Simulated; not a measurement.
# Mn2Au2S2, PBE: a self-consistent calculation at fixed positions

Program: an electronic-structure code (development build), plane waves with its own PAW datasets. The cell is a known structure type with other elements put in, at an estimated volume. It was generated, and needn't be a real material.

## Input

Lengths are in Å, energies in eV and positions fractional. Keys for the starting density, mixing and convergence are left out.

```yaml
crystal:
  lattice:
    - [2.783338, 3.465926, 0.0]
    - [2.783338, -3.465926, 0.0]
    - [0.0, 0.0, -5.757411]
  atoms:
    - { symbol: Mn, position: [0.373, 0.627, 0.75] }
    - { symbol: Mn, position: [0.627, 0.373, 0.25] }
    - { symbol: Au, position: [0.0, 0.0, 0.0] }
    - { symbol: Au, position: [0.0, 0.0, 0.5] }
    - { symbol: S, position: [0.792, 0.208, 0.75] }
    - { symbol: S, position: [0.208, 0.792, 0.25] }
kpoints:
  mp_grid: { grid: [4, 4, 3], shift: [0.0, 0.0, 0.5] }
magnetization:
  spin_polarized: false
scf:
  occupations: { method: fermi_dirac }
  lower_state_search: "off"
hamiltonian:
  pseudopotentials: { kind: paw }
  xc: pbe
basis:
  ecutwfc: 420
```

## Result

- Free energy: -35890.7439 eV per cell, -5981.7907 eV per atom (its zero depends on the PAW datasets)
- Energy extrapolated to zero smearing: -35890.4566 eV per cell
- Valence electrons: 80
- k-points at the start of the run: 14
- Spin: not polarised

Electrons near each atom are the smooth valence density's integral over a sphere (radii in Å: Mn 1.40, Au 1.40, S 1.32). The spheres may overlap, only waves up to 11 Å⁻¹ are summed, and the values aren't ionic charges.

| Atom | Electrons |
|---|---|
| Mn 1 | 13.86 |
| Mn 2 | 13.86 |
| Au 3 | 18.56 |
| Au 4 | 18.56 |
| S 5 | 6.21 |
| S 6 | 6.21 |

Long-wave Fourier components of the smooth valence density, as its integral over the cell times exp(-iG·r), in electrons:

| h k l | d, Å | Re | Im |
|---|---|---|---|
| 0 1 0 | 4.340 | 14.5 | 0.00 |
| 1 0 0 | 4.340 | 14.5 | 0.00 |
| 1 -1 0 | 3.466 | 20.0 | 0.00 |
| 0 1 1 | 3.466 | -9.91 | 0.00 |
| 0 1 -1 | 3.466 | 9.91 | 0.00 |
| 1 0 1 | 3.466 | 9.91 | 0.00 |
| 1 0 -1 | 3.466 | -9.91 | 0.00 |
| 1 -1 1 | 2.969 | -23.0 | 0.00 |
| 1 -1 -1 | 2.969 | 23.0 | 0.00 |
| 0 0 2 | 2.879 | -2.58 | 0.00 |
| 1 1 0 | 2.783 | 45.9 | 0.00 |
| 0 1 2 | 2.399 | 29.9 | 0.00 |
| 0 1 -2 | 2.399 | 29.9 | 0.00 |
| 1 0 2 | 2.399 | 29.9 | 0.00 |

This state isn't known to be the ground state.
